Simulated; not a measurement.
# Mn2Br6Rb2, a composed functional: a self-consistent calculation at fixed positions

Program: an electronic-structure code (development build), plane waves with its own PAW datasets. The cell is strained, with displaced atoms. It was generated, and needn't be a real material.

## Input

Lengths are in Å, energies in eV and positions fractional. Keys for the starting density, mixing and convergence are left out.

```yaml
crystal:
  lattice:
    - [3.793439, 6.578929, -0.030746]
    - [-3.660094, 6.501942, -0.056554]
    - [0.021678, -0.042336, 6.236322]
  atoms:
    - { symbol: Mn, position: [0.000596, 0.997508, 0.010143] }
    - { symbol: Mn, position: [0.005463, 0.004497, 0.50899] }
    - { symbol: Br, position: [0.161324, 0.176661, 0.247921] }
    - { symbol: Br, position: [0.847125, 0.317627, 0.764591] }
    - { symbol: Br, position: [0.689521, 0.141734, 0.257156] }
    - { symbol: Br, position: [0.817455, 0.854916, 0.747554] }
    - { symbol: Br, position: [0.168115, 0.66655, 0.260915] }
    - { symbol: Br, position: [0.329302, 0.834256, 0.752679] }
    - { symbol: Rb, position: [0.337168, 0.330029, 0.761085] }
    - { symbol: Rb, position: [0.681463, 0.664179, 0.237039] }
kpoints:
  mp_grid: { grid: [3, 3, 3], shift: [0.5, 0.5, 0.5] }
magnetization:
  spin_polarized: false
scf:
  occupations: { method: fermi_dirac }
  lower_state_search: "off"
hamiltonian:
  pseudopotentials: { kind: paw }
  xc: { exchange: r2scan, correlation: pbesol }
basis:
  ecutwfc: 500
```

## Result

- Free energy: -31189.4037 eV per cell, -3118.9404 eV per atom (its zero depends on the PAW datasets)
- Energy extrapolated to zero smearing: -31189.2838 eV per cell
- Valence electrons: 90
- k-points at the start of the run: 14
- Spin: not polarised

Electrons near each atom are the smooth valence density's integral over a sphere (radii in Å: Mn 1.40, Br 1.40, Rb 1.40). The spheres may overlap, only waves up to 11 Å⁻¹ are summed, and the values aren't ionic charges.

| Atom | Electrons |
|---|---|
| Mn 1 | 14.08 |
| Mn 2 | 14.08 |
| Br 3 | 6.13 |
| Br 4 | 6.16 |
| Br 5 | 6.16 |
| Br 6 | 6.13 |
| Br 7 | 6.13 |
| Br 8 | 6.14 |
| Rb 9 | 7.44 |
| Rb 10 | 7.44 |

Long-wave Fourier components of the smooth valence density, as its integral over the cell times exp(-iG·r), in electrons:

| h k l | d, Å | Re | Im |
|---|---|---|---|
| 1 1 0 | 6.539 | 25.5 | -0.07 |
| 1 0 0 | 6.533 | 27.2 | 0.23 |
| 0 1 0 | 6.418 | 27.4 | -0.67 |
| 0 0 1 | 6.236 | 1.04 | -0.10 |
| 1 1 -1 | 4.544 | 1.51 | -0.89 |
| 1 0 -1 | 4.512 | -3.09 | 2.15 |
| 1 0 1 | 4.510 | 2.51 | -0.70 |
| 0 1 -1 | 4.501 | -3.63 | -0.72 |
| 1 1 1 | 4.482 | -2.46 | 0.58 |
| 0 1 1 | 4.444 | 2.46 | 0.78 |
| 2 1 0 | 3.797 | 25.5 | -2.38 |
| 1 2 0 | 3.729 | 25.4 | 0.38 |
| 1 -1 0 | 3.726 | 25.5 | 2.05 |
| 2 2 0 | 3.269 | 7.79 | -0.66 |

This state isn't known to be the ground state.
